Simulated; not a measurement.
# Ca3, PBE: a self-consistent calculation at fixed positions

Program: an electronic-structure code (development build), plane waves with its own PAW datasets. The cell is a crystal's, with a point defect. It was generated, and needn't be a real material.

## Input

Lengths are in Å, energies in eV and positions fractional. Keys for the starting density, mixing and convergence are left out.

```yaml
crystal:
  lattice:
    - [-3.004175, 2.895187, 5.668303]
    - [2.888594, -2.868397, 5.597118]
    - [2.830201, 2.765608, -0.022198]
  atoms:
    - { symbol: Ca, position: [0.984003, 0.994407, 0.987023] }
    - { symbol: Ca, position: [0.491748, 0.032229, 0.595875] }
    - { symbol: Ca, position: [0.477359, 0.489608, 0.993687] }
kpoints:
  mp_grid: { grid: [3, 3, 5], shift: [0.0, 0.0, 0.0] }
magnetization:
  spin_polarized: false
scf:
  occupations: { method: cold, width: 0.0229 }
  lower_state_search: "off"
hamiltonian:
  pseudopotentials: { kind: paw }
  xc: pbe
basis:
  ecutwfc: 420
```

## Result

- Free energy: -5449.2176 eV per cell, -1816.4059 eV per atom (its zero depends on the PAW datasets)
- Energy extrapolated to zero smearing: -5449.2174 eV per cell
- Valence electrons: 30
- k-points at the start of the run: 23
- Spin: not polarised

Electrons near each atom are the smooth valence density's integral over a sphere (radii in Å: Ca 1.40). The spheres may overlap, only waves up to 11 Å⁻¹ are summed, and the values aren't ionic charges.

| Atom | Electrons |
|---|---|
| Ca 1 | 8.26 |
| Ca 2 | 8.31 |
| Ca 3 | 8.28 |

Long-wave Fourier components of the smooth valence density, as its integral over the cell times exp(-iG·r), in electrons:

| h k l | d, Å | Re | Im |
|---|---|---|---|
| 1 0 0 | 6.706 | -8.47 | -0.78 |
| 0 1 0 | 6.596 | 8.31 | -2.00 |
| 1 1 0 | 5.632 | 7.81 | 3.97 |
| 1 -1 0 | 4.120 | 6.80 | -0.80 |
| 0 0 1 | 3.956 | 7.67 | 4.54 |
| 1 0 -1 | 3.445 | 4.77 | 3.19 |
| 2 1 0 | 3.439 | 6.06 | -1.34 |
| 0 1 1 | 3.410 | -4.10 | 4.42 |
| 1 2 0 | 3.394 | -5.34 | 1.52 |
| 0 1 -1 | 3.375 | -5.45 | -2.78 |
| 1 0 1 | 3.371 | 5.03 | -3.15 |
| 2 0 0 | 3.353 | 17.7 | 3.53 |
| 0 2 0 | 3.298 | 17.3 | -1.16 |
| 1 1 -1 | 3.254 | 16.8 | 3.82 |

This state isn't known to be the ground state.
